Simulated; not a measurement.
# Ta2C, PBE: a self-consistent calculation at fixed positions

Program: an electronic-structure code (development build), plane waves with its own PAW datasets. The cell is strained, with displaced atoms. It was generated, and needn't be a real material.

## Input

Lengths are in Å, energies in eV and positions fractional. Keys for the starting density, mixing and convergence are left out.

```yaml
crystal:
  lattice:
    - [3.132069, 0.053313, -0.030184]
    - [-1.519864, 2.653231, 0.017485]
    - [-0.048071, 0.004401, 4.978949]
  atoms:
    - { symbol: Ta, position: [0.357944, 0.69921, 0.275621] }
    - { symbol: Ta, position: [0.672899, 0.362065, 0.752152] }
    - { symbol: C, position: [0.997494, 0.992475, 0.027285] }
kpoints:
  mp_grid: { grid: [7, 7, 4], shift: [0.5, 0.0, 0.0] }
magnetization:
  spin_polarized: false
scf:
  occupations: { method: fermi_dirac }
  lower_state_search: "off"
hamiltonian:
  pseudopotentials: { kind: paw }
  xc: pbe
basis:
  ecutwfc: 420
```

## Result

- Free energy: -20117.0884 eV per cell, -6705.6961 eV per atom (its zero depends on the PAW datasets)
- Energy extrapolated to zero smearing: -20117.0773 eV per cell
- Valence electrons: 30
- k-points at the start of the run: 99
- Spin: not polarised

Electrons near each atom are the smooth valence density's integral over a sphere (radii in Å: Ta 1.40, C 1.06). The spheres may overlap, only waves up to 11 Å⁻¹ are summed, and the values aren't ionic charges.

| Atom | Electrons |
|---|---|
| Ta 1 | 11.45 |
| Ta 2 | 11.34 |
| C 3 | 4.08 |

Long-wave Fourier components of the smooth valence density, as its integral over the cell times exp(-iG·r), in electrons:

| h k l | d, Å | Re | Im |
|---|---|---|---|
| 0 0 1 | 4.978 | 1.74 | -0.43 |
| 1 0 0 | 2.744 | -4.25 | 0.65 |
| 0 1 0 | 2.679 | -3.36 | 1.19 |
| 1 -1 0 | 2.663 | -3.07 | -0.55 |
| 0 0 2 | 2.489 | -8.04 | 1.08 |
| 1 0 -1 | 2.419 | 10.3 | 0.26 |
| 1 0 1 | 2.387 | -5.63 | 1.11 |
| 1 -1 -1 | 2.366 | -6.07 | -1.21 |
| 0 1 1 | 2.361 | 9.80 | -2.52 |
| 0 1 -1 | 2.357 | -5.99 | 1.21 |
| 1 -1 1 | 2.331 | 9.99 | -0.28 |
| 1 0 -2 | 1.858 | 3.51 | 0.57 |
| 1 -1 -2 | 1.835 | 4.04 | 1.16 |
| 1 0 2 | 1.829 | 4.43 | -1.29 |

This state isn't known to be the ground state.
